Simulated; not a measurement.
# Al7P8, PBEsol: a self-consistent calculation at fixed positions

Program: an electronic-structure code (development build), plane waves with its own PAW datasets. The cell is a crystal's, with a point defect. It was generated, and needn't be a real material.

## Input

Lengths are in Å, energies in eV and positions fractional. Keys for the starting density, mixing and convergence are left out.

```yaml
crystal:
  lattice:
    - [0.0, 5.48261662, 5.48261662]
    - [5.48261662, 0.0, 5.48261662]
    - [5.48261662, 5.48261662, 0.0]
  atoms:
    - { symbol: Al, position: [0.0, 0.0, 0.5] }
    - { symbol: Al, position: [0.0, 0.5, 0.0] }
    - { symbol: Al, position: [0.0, 0.5, 0.5] }
    - { symbol: Al, position: [0.5, 0.0, 0.0] }
    - { symbol: Al, position: [0.5, 0.0, 0.5] }
    - { symbol: Al, position: [0.5, 0.5, 0.0] }
    - { symbol: Al, position: [0.5, 0.5, 0.5] }
    - { symbol: P, position: [0.125, 0.125, 0.125], spin: 0.25 }
    - { symbol: P, position: [0.125, 0.125, 0.625], spin: 0.25 }
    - { symbol: P, position: [0.125, 0.625, 0.125], spin: 0.25 }
    - { symbol: P, position: [0.125, 0.625, 0.625] }
    - { symbol: P, position: [0.625, 0.125, 0.125], spin: 0.25 }
    - { symbol: P, position: [0.625, 0.125, 0.625] }
    - { symbol: P, position: [0.625, 0.625, 0.125] }
    - { symbol: P, position: [0.625, 0.625, 0.625] }
kpoints:
  mp_grid: { grid: [3, 3, 3], shift: [0.0, 0.0, 0.0] }
magnetization:
  spin_polarized: true
scf:
  occupations: { method: fermi_dirac }
hamiltonian:
  pseudopotentials: { kind: paw }
  xc: pbesol
basis:
  ecutwfc: 420
total_charge: -2
```

## Result

- Free energy: -9586.8455 eV per cell, -639.1230 eV per atom (its zero depends on the PAW datasets)
- Energy extrapolated to zero smearing: -9586.7586 eV per cell
- Valence electrons: 63
- k-points at the start of the run: 4
- Spin: collinear, with every site's spin moment under 0.01 μB

Electrons near each atom are the smooth valence density's integral over a sphere (radii in Å: Al 1.40, P 1.39). The spheres may overlap, only waves up to 11 Å⁻¹ are summed, and the values aren't ionic charges.

| Atom | Electrons |
|---|---|
| Al 1 | 2.36 |
| Al 2 | 2.36 |
| Al 3 | 2.36 |
| Al 4 | 2.36 |
| Al 5 | 2.36 |
| Al 6 | 2.36 |
| Al 7 | 2.35 |
| P 8 | 4.60 |
| P 9 | 4.60 |
| P 10 | 4.60 |
| P 11 | 4.80 |
| P 12 | 4.60 |
| P 13 | 4.80 |
| P 14 | 4.80 |
| P 15 | 4.80 |

Long-wave Fourier components of the smooth valence density, as its integral over the cell times exp(-iG·r), in electrons:

| h k l | d, Å | Re | Im |
|---|---|---|---|
| 0 0 1 | 6.331 | -1.80 | -0.18 |
| 0 1 0 | 6.331 | -1.80 | -0.18 |
| 1 0 0 | 6.331 | -1.80 | -0.18 |
| 1 1 1 | 6.331 | -1.80 | 0.18 |
| 0 1 1 | 5.483 | -1.77 | 0.00 |
| 1 0 1 | 5.483 | -1.77 | 0.00 |
| 1 1 0 | 5.483 | -1.77 | 0.00 |
| 1 2 1 | 3.877 | -0.92 | 0.00 |
| 2 1 1 | 3.877 | -0.92 | 0.00 |
| 0 1 -1 | 3.877 | -0.92 | 0.00 |
| 1 0 -1 | 3.877 | -0.92 | 0.00 |
| 1 1 2 | 3.877 | -0.92 | 0.00 |
| 1 -1 0 | 3.877 | -0.92 | 0.00 |
| 0 1 2 | 3.306 | -0.64 | 0.10 |

This state isn't known to be the ground state.
